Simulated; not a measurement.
# SBeN4, r2SCAN: a self-consistent calculation at fixed positions

Program: an electronic-structure code (development build), plane waves with its own PAW datasets. The cell is a known structure type with other elements put in, at an estimated volume. It was generated, and needn't be a real material.

## Input

Lengths are in Å, energies in eV and positions fractional. Keys for the starting density, mixing and convergence are left out.

```yaml
crystal:
  lattice:
    - [0.0, 4.585578, 0.0]
    - [4.585578, 0.0, 0.0]
    - [2.292789, 2.292789, -3.523439]
  atoms:
    - { symbol: S, position: [0.0, 0.0, 0.0] }
    - { symbol: Be, position: [0.75, 0.25, 0.5] }
    - { symbol: "N", position: [0.364, 0.002, 0.74] }
    - { symbol: "N", position: [0.998, 0.104, 0.26] }
    - { symbol: "N", position: [0.896, 0.258, 0.74] }
    - { symbol: "N", position: [0.742, 0.636, 0.26] }
kpoints:
  mp_grid: { grid: [5, 5, 5], shift: [0.0, 0.0, 0.0] }
magnetization:
  spin_polarized: false
scf:
  occupations: { method: gaussian, width: 0.0289 }
  lower_state_search: "off"
hamiltonian:
  pseudopotentials: { kind: paw }
  xc: r2scan
basis:
  ecutwfc: 500
```

## Result

- Free energy: -2531.3438 eV per cell, -421.8906 eV per atom (its zero depends on the PAW datasets)
- Energy extrapolated to zero smearing: -2531.3433 eV per cell
- Valence electrons: 28
- k-points at the start of the run: 21
- Spin: not polarised

Electrons near each atom are the smooth valence density's integral over a sphere (radii in Å: S 1.32, Be 1.31, N 1.02). The spheres may overlap, only waves up to 11 Å⁻¹ are summed, and the values aren't ionic charges.

| Atom | Electrons |
|---|---|
| S 1 | 8.91 |
| Be 2 | 4.78 |
| N 3 | 5.07 |
| N 4 | 5.07 |
| N 5 | 5.07 |
| N 6 | 5.07 |

Long-wave Fourier components of the smooth valence density, as its integral over the cell times exp(-iG·r), in electrons:

| h k l | d, Å | Re | Im |
|---|---|---|---|
| 0 1 0 | 3.844 | 7.55 | -4.27 |
| 0 1 1 | 3.844 | 7.55 | 4.27 |
| 1 0 0 | 3.844 | 7.55 | 4.27 |
| 1 0 1 | 3.844 | 7.55 | -4.27 |
| 0 0 1 | 3.523 | 1.15 | 0.00 |
| 1 1 1 | 3.243 | 2.90 | 0.00 |
| 1 -1 0 | 3.243 | 2.90 | 0.00 |
| 1 1 0 | 2.386 | 1.79 | -7.68 |
| 1 1 2 | 2.386 | 1.79 | 7.68 |
| 1 -1 1 | 2.386 | 1.79 | -7.68 |
| 1 -1 -1 | 2.386 | 1.79 | 7.68 |
| 0 2 1 | 2.293 | -3.54 | 0.00 |
| 2 0 1 | 2.293 | -3.54 | 0.00 |
| 0 1 2 | 2.091 | -1.72 | 1.50 |

This state isn't known to be the ground state.
